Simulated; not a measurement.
# SrHSiGa, PBE0: a self-consistent calculation at fixed positions

Program: an electronic-structure code (development build), plane waves with its own PAW datasets. The cell is a known structure type with other elements put in, then strained and with its atoms displaced. It was generated, and needn't be a real material.

## Input

Lengths are in Å, energies in eV and positions fractional. Keys for the starting density, mixing and convergence are left out.

```yaml
crystal:
  lattice:
    - [4.155658, -0.011846, 0.014662]
    - [-2.088088, 3.699449, -0.041554]
    - [0.017965, -0.048418, 5.1058]
  atoms:
    - { symbol: Sr, position: [0.001246, 0.004742, 0.001204] }
    - { symbol: H, position: [0.670657, 0.323593, 0.867279] }
    - { symbol: Si, position: [0.317852, 0.646147, 0.450933] }
    - { symbol: Ga, position: [0.675883, 0.312864, 0.542102] }
kpoints:
  mp_grid: { grid: [3, 3, 2], shift: [0, 0, 0] }
magnetization:
  spin_polarized: false
scf:
  occupations: { method: fermi_dirac }
hamiltonian:
  pseudopotentials: { kind: paw }
  xc: pbe0
basis:
  ecutwfc: 420
```

## Result

The hybrid ran on the mesh above. Its free energy and density were then corrected to a 5×5×4 mesh, by adding the change that a PBE run showed between the two meshes.

- Free energy: -7984.1565 eV per cell, -1996.0391 eV per atom (its zero depends on the PAW datasets)
- Valence electrons: 28
- k-points at the start of the run: 10
- Spin: not polarised

Electrons near each atom are the smooth valence density's integral over a sphere (radii in Å: Sr 1.40, H 0.66, Si 1.40, Ga 1.40). The spheres may overlap, only waves up to 11 Å⁻¹ are summed, and the values aren't ionic charges.

| Atom | Electrons |
|---|---|
| Sr 1 | 7.99 |
| H 2 | 0.70 |
| Si 3 | 3.33 |
| Ga 4 | 12.29 |

Long-wave Fourier components of the smooth valence density, as its integral over the cell times exp(-iG·r), in electrons:

| h k l | d, Å | Re | Im |
|---|---|---|---|
| 0 0 1 | 5.105 | -5.54 | 2.71 |
| 0 1 0 | 3.693 | 0.30 | -8.72 |
| 1 -1 0 | 3.630 | -2.22 | -6.53 |
| 1 0 0 | 3.613 | -0.04 | 7.95 |
| 0 1 -1 | 3.019 | 5.45 | 7.67 |
| 1 -1 1 | 2.980 | 13.0 | 3.72 |
| 0 1 1 | 2.966 | 11.2 | 5.73 |
| 1 0 -1 | 2.954 | 11.5 | -5.28 |
| 1 0 1 | 2.945 | 5.67 | -7.69 |
| 1 -1 -1 | 2.937 | 7.77 | 7.16 |
| 0 0 2 | 2.553 | 11.2 | -3.29 |
| 1 -2 0 | 2.123 | 10.1 | -2.21 |
| 0 1 -2 | 2.118 | 3.17 | -6.92 |
| 1 1 0 | 2.113 | 10.4 | 0.45 |

This state isn't known to be the ground state.
